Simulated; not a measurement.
# F2, r2SCAN: a self-consistent calculation at fixed positions

Program: an electronic-structure code (development build), plane waves with its own PAW datasets. The system is an isolated atom, molecule or cluster in a periodic box.

## Input

Lengths are in Å, energies in eV and positions fractional. Keys for the starting density, mixing and convergence are left out.

```yaml
crystal:
  lattice:
    - [11.168453, 0.0, 0.0]
    - [0.0, 10.486841, 0.0]
    - [0.0, 0.0, 10.542679]
  atoms:
    - { symbol: F, position: [0.606763, 0.804366, 0.934265] }
    - { symbol: F, position: [0.666461, 0.765103, 0.837985] }
kpoints:
  mp_grid: { grid: [1, 1, 1], shift: [0.0, 0.0, 0.0] }
magnetization:
  spin_polarized: false
scf:
  occupations: { method: fermi_dirac, width: 0.0331 }
  lower_state_search: "off"
hamiltonian:
  pseudopotentials: { kind: paw }
  xc: r2scan
basis:
  ecutwfc: 500
```

## Result

- Free energy: -1613.3933 eV per cell, -806.6966 eV per atom (its zero depends on the PAW datasets)
- Energy extrapolated to zero smearing: -1613.3933 eV per cell
- Valence electrons: 14
- k-points at the start of the run: 1
- Spin: not polarised

Electrons near each atom are the smooth valence density's integral over a sphere (radii in Å: F 0.96). The spheres may overlap, only waves up to 11 Å⁻¹ are summed, and the values aren't ionic charges.

| Atom | Electrons |
|---|---|
| F 1 | 6.90 |
| F 2 | 6.90 |

Long-wave Fourier components of the smooth valence density, as its integral over the cell times exp(-iG·r), in electrons:

| h k l | d, Å | Re | Im |
|---|---|---|---|
| 1 0 0 | 11.168 | -8.80 | 10.2 |
| 0 0 1 | 10.543 | 9.85 | 8.56 |
| 0 1 0 | 10.487 | 2.93 | 13.2 |
| 1 0 1 | 7.667 | -13.1 | 1.89 |
| 1 0 -1 | 7.667 | 0.04 | 11.8 |
| 1 1 0 | 7.645 | -11.7 | -6.32 |
| 1 -1 0 | 7.645 | 7.60 | 10.2 |
| 0 1 1 | 7.435 | -5.79 | 10.7 |
| 0 1 -1 | 7.435 | 10.5 | 7.80 |
| 1 1 1 | 6.189 | -4.48 | -11.9 |
| 1 1 -1 | 6.189 | -11.9 | 2.67 |
| 1 -1 1 | 6.189 | -0.98 | 13.0 |
| 1 -1 -1 | 6.189 | 10.4 | 2.28 |
| 2 0 0 | 5.584 | -1.74 | -11.8 |

This state isn't known to be the ground state.
